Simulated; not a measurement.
# In4S8Zn2, a composed functional: a self-consistent calculation at fixed positions

Program: an electronic-structure code (development build), plane waves with its own PAW datasets. The cell matches entry 1539811 of the Crystallography Open Database, at 1.011 times its volume per atom.

## Input

Lengths are in Å, energies in eV and positions fractional. Keys for the starting density, mixing and convergence are left out.

```yaml
crystal:
  lattice:
    - [3.863589, 0.0, 0.0]
    - [-1.931794, 3.345968, 0.0]
    - [0.0, 0.0, 24.76711]
  atoms:
    - { symbol: In, position: [0.0, 0.0, 0.25] }
    - { symbol: In, position: [0.0, 0.0, 0.75] }
    - { symbol: S, position: [0.3333, 0.6667, 0.1938] }
    - { symbol: S, position: [0.6667, 0.3333, 0.8062] }
    - { symbol: Zn, position: [0.3333, 0.6667, 0.594] }
    - { symbol: Zn, position: [0.6667, 0.3333, 0.406] }
    - { symbol: S, position: [0.3333, 0.6667, 0.9375] }
    - { symbol: S, position: [0.6667, 0.3333, 0.0625] }
    - { symbol: In, position: [0.3333, 0.6667, 0.0941] }
    - { symbol: In, position: [0.6667, 0.3333, 0.9059] }
    - { symbol: S, position: [0.3333, 0.6667, 0.6935] }
    - { symbol: S, position: [0.6667, 0.3333, 0.3065] }
    - { symbol: S, position: [0.3333, 0.6667, 0.4375] }
    - { symbol: S, position: [0.6667, 0.3333, 0.5625] }
kpoints:
  mp_grid: { grid: [5, 5, 1], shift: [0.0, 0.0, 0.5] }
magnetization:
  spin_polarized: false
scf:
  occupations: { method: fermi_dirac }
  lower_state_search: "off"
hamiltonian:
  pseudopotentials: { kind: paw }
  xc: { exchange: pbe, correlation: lda }
basis:
  ecutwfc: 420
```

## Result

- Free energy: -36676.2709 eV per cell, -2619.7336 eV per atom (its zero depends on the PAW datasets)
- Energy extrapolated to zero smearing: -36676.2004 eV per cell
- Valence electrons: 124
- k-points at the start of the run: 9
- Spin: not polarised

Electrons near each atom are the smooth valence density's integral over a sphere (radii in Å: In 1.40, S 1.32, Zn 1.40). The spheres may overlap, only waves up to 11 Å⁻¹ are summed, and the values aren't ionic charges.

| Atom | Electrons |
|---|---|
| In 1 | 11.43 |
| In 2 | 11.43 |
| S 3 | 5.45 |
| S 4 | 5.45 |
| Zn 5 | 11.30 |
| Zn 6 | 11.30 |
| S 7 | 5.58 |
| S 8 | 5.58 |
| In 9 | 11.75 |
| In 10 | 11.75 |
| S 11 | 5.36 |
| S 12 | 5.36 |
| S 13 | 5.31 |
| S 14 | 5.31 |

Long-wave Fourier components of the smooth valence density, as its integral over the cell times exp(-iG·r), in electrons:

| h k l | d, Å | Re | Im |
|---|---|---|---|
| 0 0 1 | 24.767 | 1.44 | 0.00 |
| 0 0 2 | 12.384 | -7.77 | 0.00 |
| 0 0 3 | 8.256 | -0.28 | 0.00 |
| 0 0 4 | 6.192 | -5.85 | 0.00 |
| 0 0 5 | 4.953 | 0.17 | 0.00 |
| 0 0 6 | 4.128 | -56.5 | 0.00 |
| 0 0 7 | 3.538 | 0.68 | 0.00 |
| 0 1 0 | 3.346 | -13.5 | 0.00 |
| 1 0 0 | 3.346 | -13.5 | 0.00 |
| 1 -1 0 | 3.346 | -13.5 | 0.00 |
| 0 1 1 | 3.316 | -0.20 | 0.00 |
| 0 1 -1 | 3.316 | 1.11 | 0.00 |
| 1 0 1 | 3.316 | 1.11 | 0.00 |
| 1 0 -1 | 3.316 | -0.20 | 0.00 |

This state isn't known to be the ground state.
